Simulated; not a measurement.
# Fe2Cl4, LDA: a self-consistent calculation at fixed positions

Program: an electronic-structure code (development build), plane waves with its own PAW datasets. The cell is a known structure type with other elements put in, at an estimated volume. It was generated, and needn't be a real material.

## Input

Lengths are in Å, energies in eV and positions fractional. Keys for the starting density, mixing and convergence are left out.

```yaml
crystal:
  lattice:
    - [12.471936, 0.0, 0.0]
    - [-1.031678, 3.435502, 0.0]
    - [0.0, -1.872653, 3.059451]
  atoms:
    - { symbol: Fe, position: [0.0, 0.0, 0.0], spin: 4.0 }
    - { symbol: Fe, position: [0.5, 0.0, 0.0], spin: -4.0 }
    - { symbol: Cl, position: [0.375, 0.5, 0.25] }
    - { symbol: Cl, position: [0.875, 0.5, 0.25] }
    - { symbol: Cl, position: [0.125, 0.5, 0.75] }
    - { symbol: Cl, position: [0.625, 0.5, 0.75] }
kpoints:
  mp_grid: { grid: [2, 6, 6], shift: [0.0, 0.0, 0.0] }
magnetization:
  spin_polarized: true
  magnetic_field: 13.46
scf:
  occupations: { method: gaussian, width: 0.0627 }
hamiltonian:
  pseudopotentials: { kind: paw }
  xc: lda
basis:
  ecutwfc: 420
```

## Result

- Free energy: -13019.1908 eV per cell, -2169.8651 eV per atom (its zero depends on the PAW datasets)
- Energy extrapolated to zero smearing: -13019.1836 eV per cell
- Valence electrons: 60
- k-points at the start of the run: 26
- Spin: collinear
- Total spin moment of the cell: about 0.0 μB

Electrons near each atom are the smooth valence density's integral over a sphere (radii in Å: Fe 1.40, Cl 1.28). The spheres may overlap, only waves up to 11 Å⁻¹ are summed, and the values aren't ionic charges. The spin moments are the program's own, from other spheres that don't overlap.

| Atom | Electrons | Spin moment, μB |
|---|---|---|
| Fe 1 | 15.03 | 3.49 |
| Fe 2 | 15.03 | -3.49 |
| Cl 3 | 6.16 | -0.16 |
| Cl 4 | 6.16 | 0.16 |
| Cl 5 | 6.16 | 0.16 |
| Cl 6 | 6.16 | -0.16 |

Long-wave Fourier components of the smooth valence density, as its integral over the cell times exp(-iG·r), in electrons:

| h k l | d, Å | Re | Im |
|---|---|---|---|
| 2 0 0 | 5.882 | 28.6 | 0.00 |
| 0 0 1 | 3.059 | 22.8 | 0.00 |
| 0 1 -1 | 3.059 | 22.8 | 0.00 |
| 2 -1 0 | 3.059 | 22.8 | 0.00 |
| 4 0 0 | 2.941 | 8.87 | 0.00 |
| 2 -1 1 | 2.930 | 8.89 | 0.00 |
| 2 0 -1 | 2.930 | 8.89 | 0.00 |
| 0 1 0 | 2.930 | 8.89 | 0.00 |
| 2 1 -1 | 2.540 | 30.8 | 0.00 |
| 4 -1 0 | 2.540 | 30.8 | 0.00 |
| 2 0 1 | 2.540 | 30.8 | 0.00 |
| 4 0 -1 | 2.332 | 19.0 | 0.00 |
| 4 -1 1 | 2.332 | 19.0 | 0.00 |
| 2 1 0 | 2.332 | 19.0 | 0.00 |

This state isn't known to be the ground state.
